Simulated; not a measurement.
# SbFe2Na3O6, PBE: a self-consistent calculation at fixed positions

Program: an electronic-structure code (development build), plane waves with its own PAW datasets. The cell is strained, with displaced atoms. It was generated, and needn't be a real material.

## Input

Lengths are in Å, energies in eV and positions fractional. Keys for the starting density, mixing and convergence are left out.

```yaml
crystal:
  lattice:
    - [2.64645, 4.761871, 0.037119]
    - [2.619534, -4.746318, -0.034075]
    - [1.757619, -0.036294, -5.341187]
  atoms:
    - { symbol: Sb, position: [0.003952, 0.994497, 0.972222] }
    - { symbol: Fe, position: [0.723696, 0.346488, 0.033471] }
    - { symbol: Fe, position: [0.328893, 0.63652, 0.009748] }
    - { symbol: Na, position: [0.518825, 0.574717, 0.46278] }
    - { symbol: Na, position: [0.853138, 0.188563, 0.520407] }
    - { symbol: Na, position: [0.185447, 0.815899, 0.494824] }
    - { symbol: O, position: [0.5989, 0.902621, 0.181484] }
    - { symbol: O, position: [0.036951, 0.357623, 0.780729] }
    - { symbol: O, position: [0.431888, 0.063917, 0.79346] }
    - { symbol: O, position: [0.897953, 0.591509, 0.236408] }
    - { symbol: O, position: [0.704954, 0.724917, 0.794605] }
    - { symbol: O, position: [0.205708, 0.252221, 0.151795] }
kpoints:
  mp_grid: { grid: [4, 4, 4], shift: [0.5, 0.5, 0.0] }
magnetization:
  spin_polarized: false
scf:
  occupations: { method: fermi_dirac }
  lower_state_search: "off"
hamiltonian:
  pseudopotentials: { kind: paw }
  xc: pbe
basis:
  ecutwfc: 420
```

## Result

- Free energy: -23305.9921 eV per cell, -1942.1660 eV per atom (its zero depends on the PAW datasets)
- Energy extrapolated to zero smearing: -23305.8432 eV per cell
- Valence electrons: 110
- k-points at the start of the run: 32
- Spin: not polarised

Electrons near each atom are the smooth valence density's integral over a sphere (radii in Å: Sb 1.40, Fe 1.40, Na 1.40, O 0.95). The spheres may overlap, only waves up to 11 Å⁻¹ are summed, and the values aren't ionic charges.

| Atom | Electrons |
|---|---|
| Sb 1 | 13.92 |
| Fe 2 | 15.90 |
| Fe 3 | 16.31 |
| Na 4 | 8.74 |
| Na 5 | 8.78 |
| Na 6 | 8.44 |
| O 7 | 5.73 |
| O 8 | 5.75 |
| O 9 | 5.58 |
| O 10 | 5.70 |
| O 11 | 5.66 |
| O 12 | 5.86 |

Long-wave Fourier components of the smooth valence density, as its integral over the cell times exp(-iG·r), in electrons:

| h k l | d, Å | Re | Im |
|---|---|---|---|
| 0 0 1 | 5.342 | 26.4 | -1.72 |
| 1 -1 0 | 4.754 | -4.31 | 9.37 |
| 1 0 0 | 4.446 | 2.85 | 4.02 |
| 0 1 0 | 4.409 | -5.59 | 2.48 |
| 0 1 1 | 3.999 | -0.33 | 1.96 |
| 1 0 1 | 3.988 | 2.19 | 2.48 |
| 1 -1 -1 | 3.578 | 2.60 | 0.97 |
| 1 -1 1 | 3.525 | -1.44 | 2.37 |
| 1 0 -1 | 3.037 | -1.14 | -2.02 |
| 0 1 -1 | 3.009 | -5.17 | -10.4 |
| 2 -1 0 | 2.690 | 9.66 | -6.66 |
| 0 0 2 | 2.671 | 26.6 | -3.14 |
| 1 -2 0 | 2.665 | 7.44 | -9.72 |
| 0 1 2 | 2.638 | -12.0 | 3.21 |

This state isn't known to be the ground state.
